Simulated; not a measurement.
# O4Ag2Ga2B, r2SCAN with spin-orbit coupling: a self-consistent calculation at fixed positions

Program: an electronic-structure code (development build), plane waves with its own PAW datasets. The cell is a crystal's, with a point defect. It was generated, and needn't be a real material.

## Input

Lengths are in Å, energies in eV and positions fractional. Keys for the starting density, mixing and convergence are left out.

```yaml
crystal:
  lattice:
    - [3.066631, -0.00858, -0.008538]
    - [-1.540746, 2.679065, 0.0363]
    - [-0.034846, 0.15096, 12.529582]
  atoms:
    - { symbol: O, position: [0.347138, 0.668244, 0.084696] }
    - { symbol: O, position: [0.658309, 0.344242, 0.591532] }
    - { symbol: O, position: [0.313312, 0.685422, 0.415327] }
    - { symbol: O, position: [0.662634, 0.333229, 0.914968] }
    - { symbol: Ag, position: [0.342566, 0.669373, 0.252319] }
    - { symbol: Ag, position: [0.696062, 0.39748, 0.763497] }
    - { symbol: Ga, position: [0.039435, 0.04384, 3.1e-05] }
    - { symbol: Ga, position: [0.03062, 0.017613, 0.497262] }
    - { symbol: B, position: [0.574348, 0.370754, 0.418981] }
kpoints:
  mp_grid: { grid: [7, 7, 2], shift: [0.5, 0.0, 0.0] }
magnetization:
  noncollinear: true
  spin_orbit: true
scf:
  occupations: { method: gaussian, width: 0.0771 }
hamiltonian:
  pseudopotentials: { kind: paw_fr }
  xc: r2scan
basis:
  ecutwfc: 500
```

## Result

- Free energy: -25189.0737 eV per cell, -2798.7860 eV per atom (its zero depends on the PAW datasets)
- Energy extrapolated to zero smearing: -25189.0685 eV per cell
- Valence electrons: 91
- k-points at the start of the run: 50
- Spin: spinor wavefunctions, with every site's spin moment under 0.01 μB

Electrons near each atom are the smooth valence density's integral over a sphere (radii in Å: O 0.95, Ag 1.40, Ga 1.40, B 1.15). The spheres may overlap, only waves up to 11 Å⁻¹ are summed, and the values aren't ionic charges.

| Atom | Electrons |
|---|---|
| O 1 | 5.72 |
| O 2 | 5.65 |
| O 3 | 5.91 |
| O 4 | 5.79 |
| Ag 5 | 18.21 |
| Ag 6 | 18.27 |
| Ga 7 | 12.45 |
| Ga 8 | 13.28 |
| B 9 | 3.68 |

Long-wave Fourier components of the smooth valence density, as its integral over the cell times exp(-iG·r), in electrons:

| h k l | d, Å | Re | Im |
|---|---|---|---|
| 0 0 1 | 12.527 | -1.04 | -1.43 |
| 0 0 2 | 6.263 | 1.07 | 5.58 |
| 0 0 3 | 4.176 | -2.62 | -2.02 |
| 0 0 4 | 3.132 | 32.8 | -2.80 |
| 0 1 0 | 2.674 | -6.98 | -0.64 |
| 1 -1 0 | 2.667 | 0.28 | -3.19 |
| 1 0 0 | 2.654 | -2.95 | -2.14 |
| 0 1 1 | 2.628 | 23.0 | -5.43 |
| 1 -1 -1 | 2.617 | -27.3 | -0.39 |
| 0 1 -1 | 2.603 | -23.9 | 2.10 |
| 1 0 1 | 2.600 | -27.0 | 3.08 |
| 1 -1 1 | 2.599 | 27.1 | 3.51 |
| 1 0 -1 | 2.593 | 26.6 | -1.76 |
| 0 0 5 | 2.505 | 4.66 | -3.12 |

This state isn't known to be the ground state.
